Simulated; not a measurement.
# Rh3Pa, a composed functional +U: a self-consistent calculation at fixed positions

Program: an electronic-structure code (development build), plane waves with its own PAW datasets. The cell matches entry 1523566 of the Crystallography Open Database, at 1.050 times its volume per atom.

## Input

Lengths are in Å, energies in eV and positions fractional. Keys for the starting density, mixing and convergence are left out.

```yaml
crystal:
  lattice:
    - [4.102509, 0.0, 0.0]
    - [0.0, 4.102509, 0.0]
    - [0.0, 0.0, 4.102509]
  atoms:
    - { symbol: Rh, position: [0.0, 0.5, 0.5] }
    - { symbol: Rh, position: [0.5, 0.0, 0.5] }
    - { symbol: Rh, position: [0.5, 0.5, 0.0] }
    - { symbol: Pa, position: [0.0, 0.0, 0.0] }
kpoints:
  mp_grid: { grid: [5, 5, 5], shift: [0.5, 0.5, 0.5] }
magnetization:
  spin_polarized: false
scf:
  occupations: { method: fermi_dirac, width: 0.0254 }
  lower_state_search: "off"
hamiltonian:
  pseudopotentials: { kind: paw }
  xc:
    exchange: { pbe: { weight: 1.0, kappa: 0.577, mu: 0.1181 } }
    correlation: pbesol
  hubbard:
    projectors: all-electron-ortho-atomic
    sites: [{ species: Pa, l: f, u_eff: 3.01 }]
basis:
  ecutwfc: 420
```

## Result

- Free energy: -32450.4684 eV per cell, -8112.6171 eV per atom (its zero depends on the PAW datasets)
- Energy extrapolated to zero smearing: -32450.4627 eV per cell
- Valence electrons: 64
- k-points at the start of the run: 10
- Spin: not polarised

Electrons near each atom are the smooth valence density's integral over a sphere (radii in Å: Rh 1.40, Pa 1.40). The spheres may overlap, only waves up to 11 Å⁻¹ are summed, and the values aren't ionic charges.

| Atom | Electrons |
|---|---|
| Rh 1 | 16.32 |
| Rh 2 | 16.32 |
| Rh 3 | 16.32 |
| Pa 4 | 9.77 |

Eigenvalues of the Hubbard occupation matrices (for one spin):

- Pa 4 5f: 0.07 0.07 0.07 0.09 0.12 0.12 0.12

Long-wave Fourier components of the smooth valence density, as its integral over the cell times exp(-iG·r), in electrons:

| h k l | d, Å | Re | Im |
|---|---|---|---|
| 0 0 1 | 4.103 | -5.92 | 0.00 |
| 0 1 0 | 4.103 | -5.92 | 0.00 |
| 1 0 0 | 4.103 | -5.92 | 0.00 |
| 0 1 1 | 2.901 | -6.10 | 0.00 |
| 0 1 -1 | 2.901 | -6.10 | 0.00 |
| 1 0 1 | 2.901 | -6.10 | 0.00 |
| 1 0 -1 | 2.901 | -6.10 | 0.00 |
| 1 1 0 | 2.901 | -6.10 | 0.00 |
| 1 -1 0 | 2.901 | -6.10 | 0.00 |
| 1 1 1 | 2.369 | 27.8 | 0.00 |
| 1 1 -1 | 2.369 | 27.8 | 0.00 |
| 1 -1 1 | 2.369 | 27.8 | 0.00 |
| 1 -1 -1 | 2.369 | 27.8 | 0.00 |
| 0 0 2 | 2.051 | 22.4 | 0.00 |

This state isn't known to be the ground state.
